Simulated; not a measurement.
# Sb2I6, Hartree-Fock: a self-consistent calculation at fixed positions

Program: an electronic-structure code (development build), plane waves with its own PAW datasets. The cell matches entry 8104286 of the Crystallography Open Database, at 0.979 times its volume per atom.

## Input

Lengths are in Å, energies in eV and positions fractional. Keys for the starting density, mixing and convergence are left out.

```yaml
crystal:
  lattice:
    - [3.713252, 6.43154, 0.0]
    - [-3.713252, 6.43154, 0.0]
    - [0.0, -4.287694, 6.916844]
  atoms:
    - { symbol: Sb, position: [0.182, 0.182, 0.546] }
    - { symbol: Sb, position: [0.818, 0.818, 0.454] }
    - { symbol: I, position: [0.422, 0.0785, 0.2415] }
    - { symbol: I, position: [0.741, 0.422, 0.2415] }
    - { symbol: I, position: [0.0785, 0.741, 0.2415] }
    - { symbol: I, position: [0.578, 0.9215, 0.7585] }
    - { symbol: I, position: [0.259, 0.578, 0.7585] }
    - { symbol: I, position: [0.9215, 0.259, 0.7585] }
kpoints:
  mp_grid: { grid: [2, 2, 2], shift: [0, 0, 0] }
magnetization:
  spin_polarized: false
scf:
  occupations: { method: fermi_dirac }
hamiltonian:
  pseudopotentials: { kind: paw }
  xc: hf
basis:
  ecutwfc: 420
```

## Result

The hybrid ran on the mesh above. Its free energy and density were then corrected to a 3×3×3 mesh, by adding the change that a PBE run showed between the two meshes.

- Free energy: -57551.3136 eV per cell, -7193.9142 eV per atom (its zero depends on the PAW datasets)
- Valence electrons: 132
- k-points at the start of the run: 4
- Spin: not polarised

Electrons near each atom are the smooth valence density's integral over a sphere (radii in Å: Sb 1.40, I 1.40). The spheres may overlap, only waves up to 11 Å⁻¹ are summed, and the values aren't ionic charges.

| Atom | Electrons |
|---|---|
| Sb 1 | 12.70 |
| Sb 2 | 12.70 |
| I 3 | 15.09 |
| I 4 | 15.09 |
| I 5 | 15.09 |
| I 6 | 15.09 |
| I 7 | 15.09 |
| I 8 | 15.09 |

Long-wave Fourier components of the smooth valence density, as its integral over the cell times exp(-iG·r), in electrons:

| h k l | d, Å | Re | Im |
|---|---|---|---|
| 0 0 1 | 6.917 | -20.1 | 0.00 |
| 0 1 0 | 6.143 | 8.67 | 0.00 |
| 1 0 0 | 6.143 | 8.67 | 0.00 |
| 1 1 -1 | 6.143 | 8.67 | 0.00 |
| 0 1 -1 | 5.466 | -17.4 | 0.00 |
| 1 0 -1 | 5.466 | -17.4 | 0.00 |
| 1 1 0 | 5.466 | -17.4 | 0.00 |
| 0 1 1 | 4.038 | -1.62 | 0.00 |
| 1 0 1 | 4.038 | -1.62 | 0.00 |
| 1 1 -2 | 4.038 | -1.62 | 0.00 |
| 1 2 -1 | 3.713 | -15.2 | 0.00 |
| 1 -1 0 | 3.713 | -15.2 | 0.00 |
| 2 1 -1 | 3.713 | -15.2 | 0.00 |
| 0 1 -2 | 3.487 | 17.3 | 0.00 |

This state isn't known to be the ground state.
